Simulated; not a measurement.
# Ca7N2Tl3, a composed functional: a self-consistent calculation at fixed positions

Program: an electronic-structure code (development build), plane waves with its own PAW datasets. The cell is strained, with displaced atoms. It was generated, and needn't be a real material.

## Input

Lengths are in Å, energies in eV and positions fractional. Keys for the starting density, mixing and convergence are left out.

```yaml
crystal:
  lattice:
    - [5.008414, 0.03627, -0.019436]
    - [2.412567, -12.218438, -0.030111]
    - [0.019357, -0.008039, -4.966358]
  atoms:
    - { symbol: Ca, position: [0.996812, 0.014974, 0.957867] }
    - { symbol: "N", position: [0.08213, 0.790541, 0.007558] }
    - { symbol: "N", position: [0.920401, 0.211917, 0.990308] }
    - { symbol: Ca, position: [0.401357, 0.214565, 0.017885] }
    - { symbol: Ca, position: [0.615608, 0.808056, 0.000338] }
    - { symbol: Ca, position: [0.203276, 0.591964, 0.951729] }
    - { symbol: Ca, position: [0.80218, 0.406573, 0.986156] }
    - { symbol: Tl, position: [0.333555, 0.432228, 0.518102] }
    - { symbol: Tl, position: [0.73695, 0.572322, 0.462839] }
    - { symbol: Tl, position: [0.497872, 0.994643, 0.518024] }
    - { symbol: Ca, position: [0.099009, 0.783016, 0.480125] }
    - { symbol: Ca, position: [0.920329, 0.171756, 0.44096] }
kpoints:
  mp_grid: { grid: [4, 2, 4], shift: [0.5, 0.5, 0.5] }
magnetization:
  spin_polarized: false
scf:
  occupations: { method: fermi_dirac }
  lower_state_search: "off"
hamiltonian:
  pseudopotentials: { kind: paw }
  xc: { exchange: { b88: 0.45, pbe: 0.55 }, correlation: pbe }
basis:
  ecutwfc: 420
```

## Result

- Free energy: -47898.4614 eV per cell, -3991.5384 eV per atom (its zero depends on the PAW datasets)
- Energy extrapolated to zero smearing: -47898.3524 eV per cell
- Valence electrons: 119
- k-points at the start of the run: 16
- Spin: not polarised

Electrons near each atom are the smooth valence density's integral over a sphere (radii in Å: Ca 1.40, N 1.02, Tl 1.40). The spheres may overlap, only waves up to 11 Å⁻¹ are summed, and the values aren't ionic charges.

| Atom | Electrons |
|---|---|
| Ca 1 | 8.50 |
| N 2 | 4.68 |
| N 3 | 4.73 |
| Ca 4 | 8.48 |
| Ca 5 | 8.51 |
| Ca 6 | 8.52 |
| Ca 7 | 8.51 |
| Tl 8 | 11.39 |
| Tl 9 | 11.38 |
| Tl 10 | 11.37 |
| Ca 11 | 8.49 |
| Ca 12 | 8.56 |

Long-wave Fourier components of the smooth valence density, as its integral over the cell times exp(-iG·r), in electrons:

| h k l | d, Å | Re | Im |
|---|---|---|---|
| 0 1 0 | 12.236 | -2.11 | 0.31 |
| 0 2 0 | 6.118 | 5.47 | -2.62 |
| 0 0 1 | 4.966 | 2.15 | 0.36 |
| 1 0 0 | 4.920 | 5.32 | 1.06 |
| 1 1 0 | 4.892 | 4.73 | 2.02 |
| 0 1 1 | 4.607 | 3.24 | -2.74 |
| 0 1 -1 | 4.596 | 5.34 | -2.77 |
| 1 -1 0 | 4.296 | -0.83 | -0.71 |
| 1 2 0 | 4.240 | -7.83 | -6.08 |
| 0 3 0 | 4.079 | -13.7 | -3.43 |
| 0 2 1 | 3.862 | -19.5 | 8.86 |
| 0 2 -1 | 3.849 | -14.3 | -3.02 |
| 1 -2 0 | 3.526 | -11.4 | 9.59 |
| 1 0 1 | 3.508 | 13.4 | -0.03 |

This state isn't known to be the ground state.
